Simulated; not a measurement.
# Ru4Er4Ge4, PBE: a self-consistent calculation at fixed positions

Program: an electronic-structure code (development build), plane waves with its own PAW datasets. The cell matches entry 1532096 of the Crystallography Open Database, at 1.042 times its volume per atom.

## Input

Lengths are in Å, energies in eV and positions fractional. Keys for the starting density, mixing and convergence are left out.

```yaml
crystal:
  lattice:
    - [7.044123, 0.0, 0.0]
    - [0.0, 4.390996, 0.0]
    - [0.0, 0.0, 7.366796]
  atoms:
    - { symbol: Ru, position: [0.34547, 0.25, 0.43771] }
    - { symbol: Ru, position: [0.15453, 0.75, 0.93771] }
    - { symbol: Ru, position: [0.84547, 0.25, 0.06229] }
    - { symbol: Ru, position: [0.65453, 0.75, 0.56229] }
    - { symbol: Er, position: [0.00745, 0.25, 0.6919] }
    - { symbol: Er, position: [0.49255, 0.75, 0.1919] }
    - { symbol: Er, position: [0.50745, 0.25, 0.8081] }
    - { symbol: Er, position: [0.99255, 0.75, 0.3081] }
    - { symbol: Ge, position: [0.20722, 0.25, 0.10653] }
    - { symbol: Ge, position: [0.29278, 0.75, 0.60653] }
    - { symbol: Ge, position: [0.70722, 0.25, 0.39347] }
    - { symbol: Ge, position: [0.79278, 0.75, 0.89347] }
kpoints:
  mp_grid: { grid: [3, 4, 3], shift: [0.0, 0.0, 0.5] }
magnetization:
  spin_polarized: false
scf:
  occupations: { method: fermi_dirac }
  lower_state_search: "off"
hamiltonian:
  pseudopotentials: { kind: paw }
  xc: pbe
basis:
  ecutwfc: 420
```

## Result

- Free energy: -89046.1627 eV per cell, -7420.5136 eV per atom (its zero depends on the PAW datasets)
- Energy extrapolated to zero smearing: -89045.0100 eV per cell
- Valence electrons: 208
- k-points at the start of the run: 12
- Spin: not polarised

Electrons near each atom are the smooth valence density's integral over a sphere (radii in Å: Ru 1.40, Er 1.40, Ge 1.40). The spheres may overlap, only waves up to 11 Å⁻¹ are summed, and the values aren't ionic charges.

| Atom | Electrons |
|---|---|
| Ru 1 | 15.22 |
| Ru 2 | 15.22 |
| Ru 3 | 15.22 |
| Ru 4 | 15.22 |
| Er 5 | 20.09 |
| Er 6 | 20.09 |
| Er 7 | 20.09 |
| Er 8 | 20.09 |
| Ge 9 | 13.22 |
| Ge 10 | 13.22 |
| Ge 11 | 13.22 |
| Ge 12 | 13.22 |

Long-wave Fourier components of the smooth valence density, as its integral over the cell times exp(-iG·r), in electrons:

| h k l | d, Å | Re | Im |
|---|---|---|---|
| 1 0 1 | 5.091 | 11.4 | 0.00 |
| 1 0 -1 | 5.091 | 11.4 | 0.00 |
| 0 1 1 | 3.772 | 17.2 | 0.00 |
| 0 1 -1 | 3.772 | -17.2 | 0.00 |
| 0 0 2 | 3.683 | -6.64 | 0.00 |
| 2 0 0 | 3.522 | 11.3 | 0.00 |
| 1 1 1 | 3.325 | 2.40 | 0.00 |
| 1 1 -1 | 3.325 | 2.40 | 0.00 |
| 1 -1 1 | 3.325 | -2.40 | 0.00 |
| 1 -1 -1 | 3.325 | -2.40 | 0.00 |
| 1 0 2 | 3.264 | -15.7 | 0.00 |
| 1 0 -2 | 3.264 | 15.7 | 0.00 |
| 2 0 1 | 3.178 | 7.00 | 0.00 |
| 2 0 -1 | 3.178 | -7.00 | 0.00 |

This state isn't known to be the ground state.
